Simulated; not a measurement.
# FeF6Rb2Na, r2SCAN: a self-consistent calculation at fixed positions

Program: an electronic-structure code (development build), plane waves with its own PAW datasets. The cell is strained, with displaced atoms. It was generated, and needn't be a real material.

## Input

Lengths are in Å, energies in eV and positions fractional. Keys for the starting density, mixing and convergence are left out.

```yaml
crystal:
  lattice:
    - [-0.021992, 4.200464, 4.208599]
    - [4.238989, -0.032244, 4.218851]
    - [4.18549, 4.157217, 0.021255]
  atoms:
    - { symbol: Fe, position: [0.996992, 0.997136, 0.996406], spin: 4.0 }
    - { symbol: F, position: [0.777737, 0.235832, 0.223404] }
    - { symbol: F, position: [0.222401, 0.768436, 0.23214] }
    - { symbol: F, position: [0.224647, 0.766652, 0.770121] }
    - { symbol: F, position: [0.772849, 0.231198, 0.765969] }
    - { symbol: F, position: [0.231212, 0.232488, 0.771929] }
    - { symbol: F, position: [0.769538, 0.7793, 0.222211] }
    - { symbol: Rb, position: [0.252583, 0.244642, 0.245898] }
    - { symbol: Rb, position: [0.754971, 0.748003, 0.755935] }
    - { symbol: Na, position: [0.501798, 0.489644, 0.508196] }
kpoints:
  mp_grid: { grid: [4, 4, 4], shift: [0.0, 0.0, 0.0] }
magnetization:
  spin_polarized: true
scf:
  occupations: { method: gaussian, width: 0.2115 }
hamiltonian:
  pseudopotentials: { kind: paw }
  xc: r2scan
basis:
  ecutwfc: 500
```

## Result

- Free energy: -17401.1563 eV per cell, -1740.1156 eV per atom (its zero depends on the PAW datasets)
- Energy extrapolated to zero smearing: -17401.1563 eV per cell
- Valence electrons: 85
- k-points at the start of the run: 36
- Spin: collinear
- Total spin moment of the cell: about 5.0 μB

Electrons near each atom are the smooth valence density's integral over a sphere (radii in Å: Fe 1.40, F 0.96, Rb 1.40, Na 1.40). The spheres may overlap, only waves up to 11 Å⁻¹ are summed, and the values aren't ionic charges. The spin moments are the program's own, from other spheres that don't overlap.

| Atom | Electrons | Spin moment, μB |
|---|---|---|
| Fe 1 | 16.09 | 3.97 |
| F 2 | 6.75 | 0.10 |
| F 3 | 6.75 | 0.10 |
| F 4 | 6.75 | 0.11 |
| F 5 | 6.76 | 0.11 |
| F 6 | 6.75 | 0.09 |
| F 7 | 6.76 | 0.12 |
| Rb 8 | 7.47 | 0.00 |
| Rb 9 | 7.47 | 0.00 |
| Na 10 | 8.46 | 0.00 |

Long-wave Fourier components of the smooth valence density, as its integral over the cell times exp(-iG·r), in electrons:

| h k l | d, Å | Re | Im |
|---|---|---|---|
| 0 1 0 | 4.895 | 10.5 | -0.36 |
| 1 0 0 | 4.879 | 11.6 | 0.33 |
| 1 1 1 | 4.845 | 9.36 | 0.75 |
| 0 0 1 | 4.812 | 11.3 | 0.78 |
| 0 1 1 | 4.223 | 21.6 | 0.12 |
| 1 1 0 | 4.203 | 21.6 | 1.37 |
| 1 0 1 | 4.194 | 21.6 | 0.51 |
| 1 -1 0 | 3.003 | 15.8 | -0.66 |
| 1 2 1 | 2.990 | 15.4 | 2.36 |
| 2 1 1 | 2.973 | 15.6 | 0.39 |
| 1 0 -1 | 2.968 | 15.8 | 0.70 |
| 0 1 -1 | 2.965 | 15.6 | 1.29 |
| 1 1 2 | 2.950 | 15.3 | -0.12 |
| 0 2 1 | 2.561 | 2.84 | 0.01 |

This state isn't known to be the ground state.
